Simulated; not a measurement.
# Sn4O2Be4, r2SCAN: a self-consistent calculation at fixed positions

Program: an electronic-structure code (development build), plane waves with its own PAW datasets. The cell is a known structure type with other elements put in, at an estimated volume, with no exact symmetry. It was generated, and needn't be a real material.

## Input

Lengths are in Å, energies in eV and positions fractional. Keys for the starting density, mixing and convergence are left out.

```yaml
crystal:
  lattice:
    - [3.94112668, 0.00955091, -0.02194296]
    - [0.00955091, 3.93780271, -0.03022494]
    - [-0.05414712, -0.07458372, 9.37698436]
  atoms:
    - { symbol: Sn, position: [0.252966, 0.230939, 0.372103] }
    - { symbol: Sn, position: [0.771928, 0.748896, 0.61776] }
    - { symbol: O, position: [0.25686, 0.225009, 0.74958] }
    - { symbol: O, position: [0.730708, 0.763184, 0.237486] }
    - { symbol: Be, position: [0.196654, 0.248686, 0.111285] }
    - { symbol: Be, position: [0.765875, 0.744357, 0.903779] }
    - { symbol: Sn, position: [0.812945, 0.184313, 0.964565] }
    - { symbol: Sn, position: [0.201017, 0.723058, 0.017534] }
    - { symbol: Be, position: [0.788794, 0.302468, 0.496551] }
    - { symbol: Be, position: [0.251696, 0.707795, 0.506283] }
kpoints:
  mp_grid: { grid: [5, 5, 2], shift: [0.0, 0.5, 0.5] }
magnetization:
  spin_polarized: false
scf:
  occupations: { method: fermi_dirac, width: 0.0739 }
  lower_state_search: "off"
hamiltonian:
  pseudopotentials: { kind: paw }
  xc: r2scan
basis:
  ecutwfc: 500
```

## Result

- Free energy: -25644.3231 eV per cell, -2564.4323 eV per atom (its zero depends on the PAW datasets)
- Energy extrapolated to zero smearing: -25644.2821 eV per cell
- Valence electrons: 76
- k-points at the start of the run: 25
- Spin: not polarised

Electrons near each atom are the smooth valence density's integral over a sphere (radii in Å: Sn 1.40, O 0.95, Be 1.31). The spheres may overlap, only waves up to 11 Å⁻¹ are summed, and the values aren't ionic charges.

| Atom | Electrons |
|---|---|
| Sn 1 | 12.47 |
| Sn 2 | 12.53 |
| O 3 | 5.37 |
| O 4 | 5.36 |
| Be 5 | 2.70 |
| Be 6 | 3.32 |
| Sn 7 | 13.01 |
| Sn 8 | 12.95 |
| Be 9 | 2.37 |
| Be 10 | 2.31 |

Long-wave Fourier components of the smooth valence density, as its integral over the cell times exp(-iG·r), in electrons:

| h k l | d, Å | Re | Im |
|---|---|---|---|
| 0 0 1 | 9.376 | 6.71 | 0.77 |
| 0 0 2 | 4.688 | 13.2 | 1.39 |
| 1 0 0 | 3.941 | 7.84 | -0.42 |
| 0 1 0 | 3.937 | 4.01 | 0.89 |
| 0 1 -1 | 3.651 | 3.37 | 0.32 |
| 1 0 -1 | 3.648 | 12.7 | -1.98 |
| 1 0 1 | 3.619 | -1.39 | 1.44 |
| 0 1 1 | 3.610 | 0.58 | 1.37 |
| 0 0 3 | 3.125 | 23.1 | 3.63 |
| 0 1 -2 | 3.038 | -20.7 | -0.40 |
| 1 0 -2 | 3.034 | -4.25 | 0.96 |
| 1 0 2 | 3.000 | 17.0 | -0.02 |
| 0 1 2 | 2.992 | 20.7 | 5.04 |
| 1 1 0 | 2.792 | -9.49 | 3.00 |

This state isn't known to be the ground state.
